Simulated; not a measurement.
# Pb4Nb4Zr4, r2SCAN: a self-consistent calculation at fixed positions

Program: an electronic-structure code (development build), plane waves with its own PAW datasets. The cell is a known structure type with other elements put in, at an estimated volume. It was generated, and needn't be a real material.

## Input

Lengths are in Å, energies in eV and positions fractional. Keys for the starting density, mixing and convergence are left out.

```yaml
crystal:
  lattice:
    - [7.570682, 0.0, 0.0]
    - [0.0, 4.61679, 0.0]
    - [0.0, 0.0, 8.665935]
  atoms:
    - { symbol: Pb, position: [0.2622, 0.25, 0.3887] }
    - { symbol: Pb, position: [0.2378, 0.75, 0.8887] }
    - { symbol: Pb, position: [0.7622, 0.25, 0.1113] }
    - { symbol: Pb, position: [0.7378, 0.75, 0.6113] }
    - { symbol: Nb, position: [0.0218, 0.25, 0.6801] }
    - { symbol: Nb, position: [0.4782, 0.75, 0.1801] }
    - { symbol: Nb, position: [0.5218, 0.25, 0.8199] }
    - { symbol: Nb, position: [0.9782, 0.75, 0.3199] }
    - { symbol: Zr, position: [0.1492, 0.25, 0.0693] }
    - { symbol: Zr, position: [0.3508, 0.75, 0.5693] }
    - { symbol: Zr, position: [0.6492, 0.25, 0.4307] }
    - { symbol: Zr, position: [0.8508, 0.75, 0.9307] }
kpoints:
  mp_grid: { grid: [3, 4, 2], shift: [0.5, 0.0, 0.5] }
magnetization:
  spin_polarized: false
scf:
  occupations: { method: fermi_dirac }
  lower_state_search: "off"
hamiltonian:
  pseudopotentials: { kind: paw }
  xc: r2scan
basis:
  ecutwfc: 500
```

## Result

- Free energy: -82712.7293 eV per cell, -6892.7274 eV per atom (its zero depends on the PAW datasets)
- Energy extrapolated to zero smearing: -82712.5237 eV per cell
- Valence electrons: 156
- k-points at the start of the run: 6
- Spin: not polarised

Electrons near each atom are the smooth valence density's integral over a sphere (radii in Å: Pb 1.40, Nb 1.40, Zr 1.40). The spheres may overlap, only waves up to 11 Å⁻¹ are summed, and the values aren't ionic charges.

| Atom | Electrons |
|---|---|
| Pb 1 | 12.31 |
| Pb 2 | 12.31 |
| Pb 3 | 12.31 |
| Pb 4 | 12.31 |
| Nb 5 | 10.90 |
| Nb 6 | 10.90 |
| Nb 7 | 10.90 |
| Nb 8 | 10.90 |
| Zr 9 | 9.94 |
| Zr 10 | 9.94 |
| Zr 11 | 9.94 |
| Zr 12 | 9.94 |

Long-wave Fourier components of the smooth valence density, as its integral over the cell times exp(-iG·r), in electrons:

| h k l | d, Å | Re | Im |
|---|---|---|---|
| 1 0 1 | 5.701 | 5.46 | 0.00 |
| 1 0 -1 | 5.701 | 5.46 | 0.00 |
| 0 0 2 | 4.333 | 4.73 | 0.00 |
| 0 1 1 | 4.075 | -6.31 | 0.00 |
| 0 1 -1 | 4.075 | 6.31 | 0.00 |
| 2 0 0 | 3.785 | -13.1 | 0.00 |
| 1 0 2 | 3.761 | 14.4 | 0.00 |
| 1 0 -2 | 3.761 | -14.4 | 0.00 |
| 1 1 1 | 3.588 | 8.29 | 0.00 |
| 1 1 -1 | 3.588 | 8.29 | 0.00 |
| 1 -1 1 | 3.588 | -8.29 | 0.00 |
| 1 -1 -1 | 3.588 | -8.29 | 0.00 |
| 2 0 1 | 3.469 | -0.13 | 0.00 |
| 2 0 -1 | 3.469 | 0.13 | 0.00 |

This state isn't known to be the ground state.
